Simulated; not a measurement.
# Cu3BaAs2, HSE06: a self-consistent calculation at fixed positions

Program: an electronic-structure code (development build), plane waves with its own PAW datasets. The cell is a crystal's, with a point defect. It was generated, and needn't be a real material.

## Input

Lengths are in Å, energies in eV and positions fractional. Keys for the starting density, mixing and convergence are left out.

```yaml
crystal:
  lattice:
    - [2.061512, 3.548248, 0.00176]
    - [-2.053786, 3.543788, 0.002089]
    - [-0.003209, -2.35973, 7.893711]
  atoms:
    - { symbol: Cu, position: [0.14221, 0.132145, 0.427056], spin: 1.0 }
    - { symbol: Cu, position: [0.45319, 0.441025, 0.328146], spin: 1.0 }
    - { symbol: Cu, position: [0.55159, 0.554551, 0.663846], spin: 1.0 }
    - { symbol: Ba, position: [0.982631, 0.996789, 0.005271] }
    - { symbol: As, position: [0.247331, 0.223864, 0.741315] }
    - { symbol: As, position: [0.724967, 0.769796, 0.263816] }
kpoints:
  mp_grid: { grid: [3, 3, 1], shift: [0, 0, 0] }
magnetization:
  spin_polarized: true
scf:
  occupations: { method: fermi_dirac }
hamiltonian:
  pseudopotentials: { kind: paw }
  xc: hse06
basis:
  ecutwfc: 420
```

## Result

The hybrid ran on the mesh above. Its free energy and density were then corrected to a 5×5×3 mesh, by adding the change that a PBE run showed between the two meshes.

- Free energy: -35543.4516 eV per cell, -5923.9086 eV per atom (its zero depends on the PAW datasets)
- Valence electrons: 97
- k-points at the start of the run: 5
- Spin: collinear
- Total spin moment of the cell: about 0.5 μB

Electrons near each atom are the smooth valence density's integral over a sphere (radii in Å: Cu 1.40, Ba 1.40, As 1.40). The spheres may overlap, only waves up to 11 Å⁻¹ are summed, and the values aren't ionic charges. The spin moments are the program's own, from other spheres that don't overlap.

| Atom | Electrons | Spin moment, μB |
|---|---|---|
| Cu 1 | 18.59 | 0.04 |
| Cu 2 | 18.85 | 0.04 |
| Cu 3 | 18.54 | 0.07 |
| Ba 4 | 7.50 | 0.02 |
| As 5 | 14.22 | 0.11 |
| As 6 | 14.26 | 0.05 |

Long-wave Fourier components of the smooth valence density, as its integral over the cell times exp(-iG·r), in electrons:

| h k l | d, Å | Re | Im |
|---|---|---|---|
| 0 0 1 | 7.895 | -27.9 | -8.70 |
| 0 0 2 | 3.947 | -24.9 | 12.4 |
| 1 0 0 | 3.523 | -17.0 | -11.3 |
| 0 1 0 | 3.517 | -11.0 | -11.7 |
| 1 1 -1 | 3.506 | -15.5 | 14.2 |
| 1 0 -1 | 3.411 | 1.92 | 12.5 |
| 0 1 -1 | 3.405 | 1.75 | 13.9 |
| 1 1 0 | 3.398 | 4.37 | -17.0 |
| 1 0 1 | 3.053 | 16.5 | 7.98 |
| 0 1 1 | 3.050 | 14.3 | 5.54 |
| 1 1 -2 | 3.041 | 14.3 | -3.76 |
| 1 0 -2 | 2.847 | 10.1 | -13.2 |
| 0 1 -2 | 2.843 | 5.58 | -13.9 |
| 1 1 1 | 2.840 | 5.72 | 14.2 |

This state isn't known to be the ground state.
